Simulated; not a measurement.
# TmRhAl4Si2, PBE: a self-consistent calculation at fixed positions

Program: an electronic-structure code (development build), plane waves with its own PAW datasets. The cell is a known structure type with other elements put in, at an estimated volume. It was generated, and needn't be a real material.

## Input

Lengths are in Å, energies in eV and positions fractional. Keys for the starting density, mixing and convergence are left out.

```yaml
crystal:
  lattice:
    - [4.062802, 0.0, 0.0]
    - [0.0, 4.062802, 0.0]
    - [0.0, 0.0, 8.064311]
  atoms:
    - { symbol: Tm, position: [0.0, 0.0, 0.5] }
    - { symbol: Rh, position: [0.0, 0.0, 0.0] }
    - { symbol: Al, position: [0.0, 0.5, 0.168] }
    - { symbol: Al, position: [0.5, 0.0, 0.168] }
    - { symbol: Al, position: [0.0, 0.5, 0.832] }
    - { symbol: Al, position: [0.5, 0.0, 0.832] }
    - { symbol: Si, position: [0.5, 0.5, 0.3574] }
    - { symbol: Si, position: [0.5, 0.5, 0.6426] }
kpoints:
  mp_grid: { grid: [5, 5, 3], shift: [0.0, 0.0, 0.5] }
magnetization:
  spin_polarized: false
scf:
  occupations: { method: gaussian, width: 0.0292 }
  lower_state_search: "off"
hamiltonian:
  pseudopotentials: { kind: paw }
  xc: pbe
basis:
  ecutwfc: 420
```

## Result

- Free energy: -22740.0255 eV per cell, -2842.5032 eV per atom (its zero depends on the PAW datasets)
- Energy extrapolated to zero smearing: -22740.0220 eV per cell
- Valence electrons: 60
- k-points at the start of the run: 12
- Spin: not polarised

Electrons near each atom are the smooth valence density's integral over a sphere (radii in Å: Tm 1.40, Rh 1.40, Al 1.40, Si 1.40). The spheres may overlap, only waves up to 11 Å⁻¹ are summed, and the values aren't ionic charges.

| Atom | Electrons |
|---|---|
| Tm 1 | 20.91 |
| Rh 2 | 16.88 |
| Al 3 | 2.45 |
| Al 4 | 2.45 |
| Al 5 | 2.45 |
| Al 6 | 2.45 |
| Si 7 | 3.67 |
| Si 8 | 3.67 |

Long-wave Fourier components of the smooth valence density, as its integral over the cell times exp(-iG·r), in electrons:

| h k l | d, Å | Re | Im |
|---|---|---|---|
| 0 0 1 | 8.064 | -5.06 | 0.00 |
| 0 1 0 | 4.063 | 27.4 | 0.00 |
| 1 0 0 | 4.063 | 27.4 | 0.00 |
| 0 0 2 | 4.032 | 28.0 | 0.00 |
| 0 1 1 | 3.628 | -2.89 | 0.00 |
| 0 1 -1 | 3.628 | -2.89 | 0.00 |
| 1 0 1 | 3.628 | -2.89 | 0.00 |
| 1 0 -1 | 3.628 | -2.89 | 0.00 |
| 1 1 0 | 2.873 | 25.9 | 0.00 |
| 1 -1 0 | 2.873 | 25.9 | 0.00 |
| 0 1 2 | 2.862 | 26.1 | 0.00 |
| 0 1 -2 | 2.862 | 26.1 | 0.00 |
| 1 0 2 | 2.862 | 26.1 | 0.00 |
| 1 0 -2 | 2.862 | 26.1 | 0.00 |

This state isn't known to be the ground state.
